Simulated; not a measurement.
# Ta3ZnN, HSE06: a self-consistent calculation at fixed positions

Program: an electronic-structure code (development build), plane waves with its own PAW datasets. The cell is a known structure type with other elements put in, at an estimated volume. It was generated, and needn't be a real material.

## Input

Lengths are in Å, energies in eV and positions fractional. Keys for the starting density, mixing and convergence are left out.

```yaml
crystal:
  lattice:
    - [4.047823, 0.0, 0.0]
    - [0.0, 4.047823, 0.0]
    - [0.0, 0.0, 4.047823]
  atoms:
    - { symbol: Ta, position: [0.0, 0.5, 0.5] }
    - { symbol: Ta, position: [0.5, 0.0, 0.5] }
    - { symbol: Ta, position: [0.5, 0.5, 0.0] }
    - { symbol: Zn, position: [0.0, 0.0, 0.0] }
    - { symbol: "N", position: [0.5, 0.5, 0.5] }
kpoints:
  mp_grid: { grid: [3, 3, 3], shift: [0, 0, 0] }
magnetization:
  spin_polarized: false
scf:
  occupations: { method: fermi_dirac }
hamiltonian:
  pseudopotentials: { kind: paw }
  xc: hse06
basis:
  ecutwfc: 420
```

## Result

The hybrid ran on the mesh above. Its free energy and density were then corrected to a 5×5×5 mesh, by adding the change that a PBE run showed between the two meshes.

- Free energy: -33501.7761 eV per cell, -6700.3552 eV per atom (its zero depends on the PAW datasets)
- Valence electrons: 56
- k-points at the start of the run: 4
- Spin: not polarised

Electrons near each atom are the smooth valence density's integral over a sphere (radii in Å: Ta 1.40, Zn 1.40, N 1.02). The spheres may overlap, only waves up to 11 Å⁻¹ are summed, and the values aren't ionic charges.

| Atom | Electrons |
|---|---|
| Ta 1 | 11.77 |
| Ta 2 | 11.77 |
| Ta 3 | 11.77 |
| Zn 4 | 11.71 |
| N 5 | 5.58 |

Long-wave Fourier components of the smooth valence density, as its integral over the cell times exp(-iG·r), in electrons:

| h k l | d, Å | Re | Im |
|---|---|---|---|
| 0 0 1 | 4.048 | -3.01 | 0.00 |
| 0 1 0 | 4.048 | -3.01 | 0.00 |
| 1 0 0 | 4.048 | -3.01 | 0.00 |
| 0 1 1 | 2.862 | 5.29 | 0.00 |
| 0 1 -1 | 2.862 | 5.29 | 0.00 |
| 1 0 1 | 2.862 | 5.29 | 0.00 |
| 1 0 -1 | 2.862 | 5.29 | 0.00 |
| 1 1 0 | 2.862 | 5.29 | 0.00 |
| 1 -1 0 | 2.862 | 5.29 | 0.00 |
| 1 1 1 | 2.337 | 18.3 | 0.00 |
| 1 1 -1 | 2.337 | 18.3 | 0.00 |
| 1 -1 1 | 2.337 | 18.3 | 0.00 |
| 1 -1 -1 | 2.337 | 18.3 | 0.00 |
| 0 0 2 | 2.024 | 19.2 | 0.00 |

This state isn't known to be the ground state.
